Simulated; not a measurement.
# Au2Zr6, r2SCAN: a self-consistent calculation at fixed positions

Program: an electronic-structure code (development build), plane waves with its own PAW datasets. The cell matches entry 1510331 of the Crystallography Open Database, at 1.037 times its volume per atom.

## Input

Lengths are in Å, energies in eV and positions fractional. Keys for the starting density, mixing and convergence are left out.

```yaml
crystal:
  lattice:
    - [5.55243516, 0.0, 0.0]
    - [0.0, 5.55243516, 0.0]
    - [0.0, 0.0, 5.55243516]
  atoms:
    - { symbol: Au, position: [0.0, 0.0, 0.0] }
    - { symbol: Au, position: [0.5, 0.5, 0.5] }
    - { symbol: Zr, position: [0.25, 0.0, 0.5] }
    - { symbol: Zr, position: [0.5, 0.75, 0.0] }
    - { symbol: Zr, position: [0.75, 0.0, 0.5] }
    - { symbol: Zr, position: [0.5, 0.25, 0.0] }
    - { symbol: Zr, position: [0.0, 0.5, 0.75] }
    - { symbol: Zr, position: [0.0, 0.5, 0.25] }
kpoints:
  mp_grid: { grid: [3, 3, 3], shift: [0.5, 0.5, 0.5] }
magnetization:
  spin_polarized: false
scf:
  occupations: { method: fermi_dirac }
  lower_state_search: "off"
hamiltonian:
  pseudopotentials: { kind: paw }
  xc: r2scan
basis:
  ecutwfc: 500
```

## Result

- Free energy: -51500.4443 eV per cell, -6437.5555 eV per atom (its zero depends on the PAW datasets)
- Energy extrapolated to zero smearing: -51500.3375 eV per cell
- Valence electrons: 110
- k-points at the start of the run: 4
- Spin: not polarised

Electrons near each atom are the smooth valence density's integral over a sphere (radii in Å: Au 1.40, Zr 1.40). The spheres may overlap, only waves up to 11 Å⁻¹ are summed, and the values aren't ionic charges.

| Atom | Electrons |
|---|---|
| Au 1 | 17.95 |
| Au 2 | 17.95 |
| Zr 3 | 10.07 |
| Zr 4 | 10.07 |
| Zr 5 | 10.07 |
| Zr 6 | 10.07 |
| Zr 7 | 10.07 |
| Zr 8 | 10.07 |

Long-wave Fourier components of the smooth valence density, as its integral over the cell times exp(-iG·r), in electrons:

| h k l | d, Å | Re | Im |
|---|---|---|---|
| 0 1 1 | 3.926 | 13.0 | 0.00 |
| 0 1 -1 | 3.926 | 13.0 | 0.00 |
| 1 0 1 | 3.926 | 13.0 | 0.00 |
| 1 0 -1 | 3.926 | 13.0 | 0.00 |
| 1 1 0 | 3.926 | 13.0 | 0.00 |
| 1 -1 0 | 3.926 | 13.0 | 0.00 |
| 0 0 2 | 2.776 | 32.9 | 0.00 |
| 0 2 0 | 2.776 | 32.9 | 0.00 |
| 2 0 0 | 2.776 | 32.9 | 0.00 |
| 0 1 2 | 2.483 | 18.2 | 0.00 |
| 0 1 -2 | 2.483 | 18.2 | 0.00 |
| 0 2 1 | 2.483 | -18.2 | 0.00 |
| 0 2 -1 | 2.483 | -18.2 | 0.00 |
| 1 0 2 | 2.483 | -18.2 | 0.00 |

This state isn't known to be the ground state.
